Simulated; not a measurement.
# V2PSe4, PBEsol: a self-consistent calculation at fixed positions

Program: an electronic-structure code (development build), plane waves with its own PAW datasets. The cell is a known structure type with other elements put in, at an estimated volume. It was generated, and needn't be a real material.

## Input

Lengths are in Å, energies in eV and positions fractional. Keys for the starting density, mixing and convergence are left out.

```yaml
crystal:
  lattice:
    - [0.0, 5.465093, 0.0]
    - [5.465093, 0.0, 0.0]
    - [2.732546, 2.732546, -5.41731]
  atoms:
    - { symbol: V, position: [0.25, 0.75, 0.5] }
    - { symbol: P, position: [0.75, 0.25, 0.5] }
    - { symbol: Se, position: [0.8816, 0.3103, 0.7628] }
    - { symbol: Se, position: [0.6897, 0.6444, 0.2372] }
    - { symbol: Se, position: [0.3556, 0.9269, 0.7628] }
    - { symbol: Se, position: [0.0731, 0.1184, 0.2372] }
    - { symbol: V, position: [0.5, 0.5, 0.0] }
kpoints:
  mp_grid: { grid: [4, 4, 4], shift: [0.0, 0.0, 0.5] }
magnetization:
  spin_polarized: false
scf:
  occupations: { method: fermi_dirac }
  lower_state_search: "off"
hamiltonian:
  pseudopotentials: { kind: paw }
  xc: pbesol
basis:
  ecutwfc: 420
```

## Result

- Free energy: -28206.6125 eV per cell, -4029.5161 eV per atom (its zero depends on the PAW datasets)
- Energy extrapolated to zero smearing: -28206.4117 eV per cell
- Valence electrons: 95
- k-points at the start of the run: 12
- Spin: not polarised

Electrons near each atom are the smooth valence density's integral over a sphere (radii in Å: V 1.40, P 1.39, Se 1.40). The spheres may overlap, only waves up to 11 Å⁻¹ are summed, and the values aren't ionic charges.

| Atom | Electrons |
|---|---|
| V 1 | 11.93 |
| P 2 | 4.82 |
| Se 3 | 15.10 |
| Se 4 | 15.10 |
| Se 5 | 15.10 |
| Se 6 | 15.10 |
| V 7 | 11.90 |

Long-wave Fourier components of the smooth valence density, as its integral over the cell times exp(-iG·r), in electrons:

| h k l | d, Å | Re | Im |
|---|---|---|---|
| 0 0 1 | 5.417 | 0.97 | 0.00 |
| 0 1 0 | 4.880 | -1.89 | 2.32 |
| 0 1 1 | 4.880 | -1.89 | -2.32 |
| 1 0 0 | 4.880 | -1.89 | -2.32 |
| 1 0 1 | 4.880 | -1.89 | 2.32 |
| 1 -1 0 | 3.864 | -1.07 | 0.00 |
| 1 1 1 | 3.864 | -1.07 | 0.00 |
| 1 1 2 | 3.146 | 19.0 | 41.5 |
| 1 -1 1 | 3.146 | 19.0 | -41.5 |
| 1 -1 -1 | 3.146 | 19.0 | 41.5 |
| 1 1 0 | 3.146 | 19.0 | -41.5 |
| 0 1 2 | 3.013 | -14.2 | 11.4 |
| 1 0 2 | 3.013 | -14.2 | -11.4 |
| 0 1 -1 | 3.013 | -14.2 | -11.4 |

This state isn't known to be the ground state.
